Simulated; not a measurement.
# Sn2S2Ni3, r2SCAN: a self-consistent calculation at fixed positions

Program: an electronic-structure code (development build), plane waves with its own PAW datasets. The cell is strained, with displaced atoms. It was generated, and needn't be a real material.

## Input

Lengths are in Å, energies in eV and positions fractional. Keys for the starting density, mixing and convergence are left out.

```yaml
crystal:
  lattice:
    - [2.770667, 1.586321, 4.485243]
    - [-2.822941, 1.62137, 4.505142]
    - [0.004216, -3.201278, 4.492892]
  atoms:
    - { symbol: Sn, position: [0.497036, 0.480111, 0.515648] }
    - { symbol: S, position: [0.27508, 0.18222, 0.204579] }
    - { symbol: S, position: [0.781104, 0.776715, 0.812822] }
    - { symbol: Ni, position: [0.477516, 0.515233, 0.028799] }
    - { symbol: Ni, position: [0.006725, 0.47654, 0.477982] }
    - { symbol: Ni, position: [0.509946, 0.023957, 0.454195] }
    - { symbol: Sn, position: [0.967743, 0.016518, 0.013601] }
kpoints:
  mp_grid: { grid: [4, 4, 4], shift: [0.5, 0.5, 0.5] }
magnetization:
  spin_polarized: true
scf:
  occupations: { method: fermi_dirac }
hamiltonian:
  pseudopotentials: { kind: paw }
  xc: r2scan
basis:
  ecutwfc: 500
```

## Result

- Free energy: -31426.3136 eV per cell, -4489.4734 eV per atom (its zero depends on the PAW datasets)
- Energy extrapolated to zero smearing: -31426.2568 eV per cell
- Valence electrons: 94
- k-points at the start of the run: 32
- Spin: collinear, with every site's spin moment under 0.01 μB

Electrons near each atom are the smooth valence density's integral over a sphere (radii in Å: Sn 1.40, S 1.32, Ni 1.38). The spheres may overlap, only waves up to 11 Å⁻¹ are summed, and the values aren't ionic charges.

| Atom | Electrons |
|---|---|
| Sn 1 | 12.13 |
| S 2 | 5.76 |
| S 3 | 5.33 |
| Ni 4 | 17.93 |
| Ni 5 | 17.68 |
| Ni 6 | 18.13 |
| Sn 7 | 12.18 |

Long-wave Fourier components of the smooth valence density, as the integral over the cell of the density times exp(-iG·r), in electrons:

| h k l | d, Å | Re | Im |
|---|---|---|---|
| 0 1 0 | 4.582 | -13.3 | -5.29 |
| 0 0 1 | 4.525 | -12.4 | -9.52 |
| 1 0 0 | 4.520 | -15.6 | 0.03 |
| 1 1 1 | 4.494 | 41.6 | 3.02 |
| 1 0 1 | 3.930 | -2.59 | 4.52 |
| 0 1 1 | 3.925 | -1.45 | 4.36 |
| 1 1 0 | 3.914 | -2.20 | 5.03 |
| 1 -1 0 | 2.797 | 5.73 | 4.55 |
| 0 1 -1 | 2.795 | 7.59 | 7.03 |
| 1 2 1 | 2.779 | 5.79 | -2.38 |
| 1 0 -1 | 2.765 | 5.87 | -3.86 |
| 1 1 2 | 2.758 | 5.47 | -15.1 |
| 2 1 1 | 2.753 | 4.76 | 3.49 |
| 1 -1 1 | 2.389 | 35.1 | 7.13 |

This state isn't known to be the ground state.
